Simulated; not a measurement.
# Zr, B3LYP5: a self-consistent calculation at fixed positions

Program: an electronic-structure code (development build), plane waves with its own PAW datasets. The system is an isolated atom, molecule or cluster in a periodic box.

## Input

Lengths are in Å, energies in eV and positions fractional. Keys for the starting density, mixing and convergence are left out.

```yaml
crystal:
  lattice:
    - [8.130488, 0.0, 0.0]
    - [0.0, 7.629685, 0.0]
    - [0.0, 0.0, 8.392885]
  atoms:
    - { symbol: Zr, position: [0.5, 0.5, 0.5], spin: 2.0 }
kpoints:
  mp_grid: { grid: [1, 1, 1], shift: [0, 0, 0] }
magnetization:
  spin_polarized: true
scf:
  occupations: { method: fermi_dirac }
hamiltonian:
  pseudopotentials: { kind: paw }
  xc: b3lyp5
basis:
  ecutwfc: 420
```

## Result

- Free energy: -4186.1168 eV per cell, -4186.1168 eV per atom (its zero depends on the PAW datasets)
- Energy extrapolated to zero smearing: -4186.1168 eV per cell
- Valence electrons: 12
- k-points at the start of the run: 1
- Spin: collinear
- Total spin moment of the cell: about 2.0 μB

Electrons near each atom are the smooth valence density's integral over a sphere (radii in Å: Zr 1.40). The spheres may overlap, only waves up to 11 Å⁻¹ are summed, and the values aren't ionic charges. The spin moments are the program's own, from other spheres that don't overlap.

| Atom | Electrons | Spin moment, μB |
|---|---|---|
| Zr 1 | 9.69 | 2.01 |

Long-wave Fourier components of the smooth valence density, as its integral over the cell times exp(-iG·r), in electrons:

| h k l | d, Å | Re | Im |
|---|---|---|---|
| 0 0 1 | 8.393 | -10.6 | 0.00 |
| 1 0 0 | 8.130 | -10.5 | 0.00 |
| 0 1 0 | 7.630 | -10.3 | 0.00 |
| 1 0 1 | 5.840 | 9.40 | 0.00 |
| 1 0 -1 | 5.840 | 9.40 | 0.00 |
| 0 1 1 | 5.646 | 9.25 | 0.00 |
| 0 1 -1 | 5.646 | 9.25 | 0.00 |
| 1 1 0 | 5.564 | 9.18 | 0.00 |
| 1 -1 0 | 5.564 | 9.18 | 0.00 |
| 1 1 1 | 4.637 | -8.34 | 0.00 |
| 1 1 -1 | 4.637 | -8.34 | 0.00 |
| 1 -1 1 | 4.637 | -8.34 | 0.00 |
| 1 -1 -1 | 4.637 | -8.34 | 0.00 |
| 0 0 2 | 4.196 | 7.95 | 0.00 |

This state isn't known to be the ground state.
